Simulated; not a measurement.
# H3Y4C2, a composed functional: a self-consistent calculation at fixed positions

Program: an electronic-structure code (development build), plane waves with its own PAW datasets. The cell is a crystal's, with a point defect. It was generated, and needn't be a real material.

## Input

Lengths are in Å, energies in eV and positions fractional. Keys for the starting density, mixing and convergence are left out.

```yaml
crystal:
  lattice:
    - [5.520096, 3.230884, -0.037778]
    - [-1.841375, 3.23321, -0.012675]
    - [1.818769, 3.196147, 6.070767]
  atoms:
    - { symbol: H, position: [0.382117, 0.687425, 0.610229] }
    - { symbol: H, position: [0.894646, 0.20386, 0.609746] }
    - { symbol: H, position: [0.145196, 0.797668, 0.408006] }
    - { symbol: "Y", position: [0.067062, 0.387456, 0.20553] }
    - { symbol: "Y", position: [0.545601, 0.857781, 0.225356] }
    - { symbol: "Y", position: [0.463446, 0.099791, 0.773378] }
    - { symbol: "Y", position: [0.959717, 0.607995, 0.771515] }
    - { symbol: C, position: [0.997836, 0.003306, 0.010394] }
    - { symbol: C, position: [0.494431, 0.464959, 0.004163] }
kpoints:
  mp_grid: { grid: [3, 5, 3], shift: [0.0, 0.5, 0.5] }
magnetization:
  spin_polarized: false
scf:
  occupations: { method: fermi_dirac }
  lower_state_search: "off"
hamiltonian:
  pseudopotentials: { kind: paw }
  xc: { exchange: r2scan, correlation: pbe }
basis:
  ecutwfc: 500
```

## Result

- Free energy: -15994.4275 eV per cell, -1777.1586 eV per atom (its zero depends on the PAW datasets)
- Energy extrapolated to zero smearing: -15994.3693 eV per cell
- Valence electrons: 55
- k-points at the start of the run: 23
- Spin: not polarised

Electrons near each atom are the smooth valence density's integral over a sphere (radii in Å: H 0.66, Y 1.40, C 1.06). The spheres may overlap, only waves up to 11 Å⁻¹ are summed, and the values aren't ionic charges.

| Atom | Electrons |
|---|---|
| H 1 | 0.67 |
| H 2 | 0.67 |
| H 3 | 0.68 |
| Y 4 | 8.93 |
| Y 5 | 8.86 |
| Y 6 | 8.85 |
| Y 7 | 8.85 |
| C 8 | 3.67 |
| C 9 | 3.70 |

Long-wave Fourier components of the smooth valence density, as its integral over the cell times exp(-iG·r), in electrons:

| h k l | d, Å | Re | Im |
|---|---|---|---|
| 0 0 1 | 6.096 | 11.6 | 0.61 |
| 1 0 0 | 5.691 | 0.25 | -1.84 |
| 1 0 1 | 5.636 | -1.35 | 0.17 |
| 0 1 0 | 3.565 | -0.39 | 1.16 |
| 0 1 1 | 3.552 | 0.39 | -1.25 |
| 1 0 -1 | 3.448 | 1.27 | 0.17 |
| 1 0 2 | 3.412 | 0.83 | -1.12 |
| 1 1 1 | 3.232 | -8.57 | 0.57 |
| 1 -1 0 | 3.200 | -7.26 | 2.01 |
| 2 0 1 | 3.198 | -5.15 | 0.43 |
| 0 0 2 | 3.048 | -14.1 | -2.81 |
| 1 1 0 | 2.870 | -11.3 | -0.17 |
| 2 0 0 | 2.845 | 21.0 | -0.72 |
| 1 1 2 | 2.842 | 18.0 | 0.74 |

This state isn't known to be the ground state.
